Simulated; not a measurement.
# H2Hf, a composed functional: a self-consistent calculation at fixed positions

Program: an electronic-structure code (development build), plane waves with its own PAW datasets. The cell matches entry 2310961 of the Crystallography Open Database, at 1.037 times its volume per atom.

## Input

Lengths are in Å, energies in eV and positions fractional. Keys for the starting density, mixing and convergence are left out.

```yaml
crystal:
  lattice:
    - [-1.76038, 1.76038, 2.207308]
    - [1.76038, -1.76038, 2.207308]
    - [1.76038, 1.76038, -2.207308]
  atoms:
    - { symbol: H, position: [0.75, 0.25, 0.5] }
    - { symbol: H, position: [0.25, 0.75, 0.5] }
    - { symbol: Hf, position: [0.0, 0.0, 0.0] }
kpoints:
  mp_grid: { grid: [6, 6, 7], shift: [0.5, 0.5, 0.5] }
magnetization:
  spin_polarized: false
scf:
  occupations: { method: fermi_dirac }
  lower_state_search: "off"
hamiltonian:
  pseudopotentials: { kind: paw }
  xc:
    exchange: { pbe: { weight: 1.0, kappa: 1.228, mu: 0.1816 } }
    correlation: pbe
basis:
  ecutwfc: 420
```

## Result

- Free energy: -15707.1993 eV per cell, -5235.7331 eV per atom (its zero depends on the PAW datasets)
- Energy extrapolated to zero smearing: -15707.1896 eV per cell
- Valence electrons: 28
- k-points at the start of the run: 75
- Spin: not polarised

Electrons near each atom are the smooth valence density's integral over a sphere (radii in Å: H 0.66, Hf 1.40). The spheres may overlap, only waves up to 11 Å⁻¹ are summed, and the values aren't ionic charges.

| Atom | Electrons |
|---|---|
| H 1 | 0.72 |
| H 2 | 0.72 |
| Hf 3 | 24.06 |

Long-wave Fourier components of the smooth valence density, as its integral over the cell times exp(-iG·r), in electrons:

| h k l | d, Å | Re | Im |
|---|---|---|---|
| 0 1 0 | 2.753 | 16.3 | 0.00 |
| 0 1 -1 | 2.753 | 16.3 | 0.00 |
| 1 0 0 | 2.753 | 16.3 | 0.00 |
| 1 0 -1 | 2.753 | 16.3 | 0.00 |
| 0 0 1 | 2.490 | 14.0 | 0.00 |
| 1 -1 0 | 2.490 | 14.0 | 0.00 |
| 1 1 -1 | 2.207 | 12.5 | 0.00 |
| 1 -1 1 | 1.760 | 11.0 | 0.00 |
| 1 -1 -1 | 1.760 | 11.0 | 0.00 |
| 2 0 -1 | 1.652 | 10.0 | 0.00 |
| 0 2 -1 | 1.652 | 10.0 | 0.00 |
| 1 1 0 | 1.652 | 10.0 | 0.00 |
| 1 1 -2 | 1.652 | 10.0 | 0.00 |
| 2 -1 0 | 1.483 | 7.66 | 0.00 |

This state isn't known to be the ground state.
